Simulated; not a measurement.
# Ga2O4Cu2, r2SCAN +U: a self-consistent calculation at fixed positions

Program: an electronic-structure code (development build), plane waves with its own PAW datasets. The cell matches entry 1537363 of the Crystallography Open Database, at 0.973 times its volume per atom.

## Input

Lengths are in Å, energies in eV and positions fractional. Keys for the starting density, mixing and convergence are left out.

```yaml
crystal:
  lattice:
    - [11.0617173, 1.35112826, 2.56826139]
    - [5.15019676, 2.90198585, 0.0]
    - [0.76132378, -1.35112826, -2.56826139]
  atoms:
    - { symbol: Ga, position: [0.0, 0.5, 0.5] }
    - { symbol: Ga, position: [0.5, 0.5, 0.0] }
    - { symbol: O, position: [0.11, 0.11, 0.0] }
    - { symbol: O, position: [0.61, 0.11, 0.5] }
    - { symbol: O, position: [0.39, 0.89, 0.5] }
    - { symbol: O, position: [0.89, 0.89, 0.0] }
    - { symbol: Cu, position: [0.0, 0.0, 0.0] }
    - { symbol: Cu, position: [0.5, 0.0, 0.5] }
kpoints:
  mp_grid: { grid: [4, 7, 6], shift: [0.0, 0.5, 0.5] }
magnetization:
  spin_polarized: true
scf:
  occupations: { method: fermi_dirac }
hamiltonian:
  pseudopotentials: { kind: paw }
  xc: r2scan
  hubbard:
    projectors: all-electron-ortho-atomic
    sites: [{ species: Cu, l: d, u_eff: 6.09 }]
basis:
  ecutwfc: 500
```

## Result

- Free energy: -23117.4971 eV per cell, -2889.6871 eV per atom (its zero depends on the PAW datasets)
- Energy extrapolated to zero smearing: -23117.4971 eV per cell
- Valence electrons: 88
- k-points at the start of the run: 45
- Spin: collinear, with every site's spin moment under 0.01 μB

Electrons near each atom are the smooth valence density's integral over a sphere (radii in Å: Ga 1.40, O 0.95, Cu 1.40). The spheres may overlap, only waves up to 11 Å⁻¹ are summed, and the values aren't ionic charges.

| Atom | Electrons |
|---|---|
| Ga 1 | 12.96 |
| Ga 2 | 12.96 |
| O 3 | 5.81 |
| O 4 | 5.81 |
| O 5 | 5.81 |
| O 6 | 5.81 |
| Cu 7 | 18.92 |
| Cu 8 | 18.92 |

Long-wave Fourier components of the smooth valence density, as its integral over the cell times exp(-iG·r), in electrons:

| h k l | d, Å | Re | Im |
|---|---|---|---|
| 2 1 0 | 5.652 | 1.42 | 0.00 |
| 4 2 0 | 2.826 | 36.7 | 0.00 |
| 0 1 0 | 2.568 | 22.9 | 0.00 |
| 1 0 -1 | 2.568 | 22.9 | 0.00 |
| 1 0 1 | 2.568 | 22.9 | 0.00 |
| 2 0 0 | 2.484 | 45.7 | 0.00 |
| 1 1 1 | 2.484 | 45.7 | 0.00 |
| 1 1 -1 | 2.484 | 45.7 | 0.00 |
| 3 1 -1 | 2.215 | 26.9 | 0.00 |
| 3 1 1 | 2.215 | 26.9 | 0.00 |
| 2 2 0 | 2.215 | 26.9 | 0.00 |
| 4 1 0 | 2.062 | -2.91 | 0.00 |
| 3 2 -1 | 2.062 | -2.91 | 0.00 |
| 3 2 1 | 2.062 | -2.91 | 0.00 |

This state isn't known to be the ground state.
